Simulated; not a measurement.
# Tl3Sm3Mg3, PBE: a self-consistent calculation at fixed positions

Program: an electronic-structure code (development build), plane waves with its own PAW datasets. The cell is disordered. It was generated, and needn't be a real material.

## Input

Lengths are in Å, energies in eV and positions fractional. Keys for the starting density, mixing and convergence are left out.

```yaml
crystal:
  lattice:
    - [5.41163, 0.140821, -0.456889]
    - [0.427203, 6.88011, -0.332593]
    - [-0.100019, 0.163456, 7.099449]
  atoms:
    - { symbol: Tl, position: [0.471412, 0.136518, 0.304952] }
    - { symbol: Tl, position: [0.928004, 0.327073, 0.354671] }
    - { symbol: Tl, position: [0.41188, 0.480656, 0.946453] }
    - { symbol: Sm, position: [0.403645, 0.552529, 0.506888] }
    - { symbol: Sm, position: [0.880184, 0.871897, 0.588475] }
    - { symbol: Sm, position: [0.395715, 0.031076, 0.860471] }
    - { symbol: Mg, position: [0.128943, 0.771741, 0.140167] }
    - { symbol: Mg, position: [0.640964, 0.755018, 0.186072] }
    - { symbol: Mg, position: [0.88474, 0.260576, 0.952737] }
kpoints:
  mp_grid: { grid: [4, 3, 3], shift: [0.0, 0.5, 0.5] }
magnetization:
  spin_polarized: false
scf:
  occupations: { method: fermi_dirac }
  lower_state_search: "off"
hamiltonian:
  pseudopotentials: { kind: paw }
  xc: pbe
basis:
  ecutwfc: 420
```

## Result

- Free energy: -64822.4702 eV per cell, -7202.4967 eV per atom (its zero depends on the PAW datasets)
- Energy extrapolated to zero smearing: -64821.2047 eV per cell
- Valence electrons: 117
- k-points at the start of the run: 19
- Spin: not polarised

Electrons near each atom are the smooth valence density's integral over a sphere (radii in Å: Tl 1.40, Sm 1.40, Mg 1.40). The spheres may overlap, only waves up to 11 Å⁻¹ are summed, and the values aren't ionic charges.

| Atom | Electrons |
|---|---|
| Tl 1 | 11.39 |
| Tl 2 | 11.34 |
| Tl 3 | 11.42 |
| Sm 4 | 13.73 |
| Sm 5 | 13.71 |
| Sm 6 | 13.74 |
| Mg 7 | 8.97 |
| Mg 8 | 9.10 |
| Mg 9 | 8.88 |

Long-wave Fourier components of the smooth valence density, as its integral over the cell times exp(-iG·r), in electrons:

| h k l | d, Å | Re | Im |
|---|---|---|---|
| 0 0 1 | 7.067 | 1.31 | -10.2 |
| 0 1 0 | 6.871 | 1.90 | 0.88 |
| 1 0 0 | 5.385 | -14.2 | -2.96 |
| 0 1 -1 | 4.970 | 3.56 | -11.7 |
| 0 1 1 | 4.884 | 3.66 | 0.57 |
| 1 0 -1 | 4.495 | -10.4 | -6.09 |
| 1 1 0 | 4.436 | 5.80 | 5.31 |
| 1 0 1 | 4.099 | -1.01 | -8.31 |
| 1 -1 0 | 4.066 | 1.97 | 6.07 |
| 1 1 -1 | 3.919 | 3.40 | -15.6 |
| 1 -1 -1 | 3.622 | -12.4 | -15.5 |
| 1 1 1 | 3.614 | -5.53 | -6.65 |
| 0 0 2 | 3.534 | 10.1 | 9.55 |
| 0 2 0 | 3.436 | -3.84 | 4.18 |

This state isn't known to be the ground state.
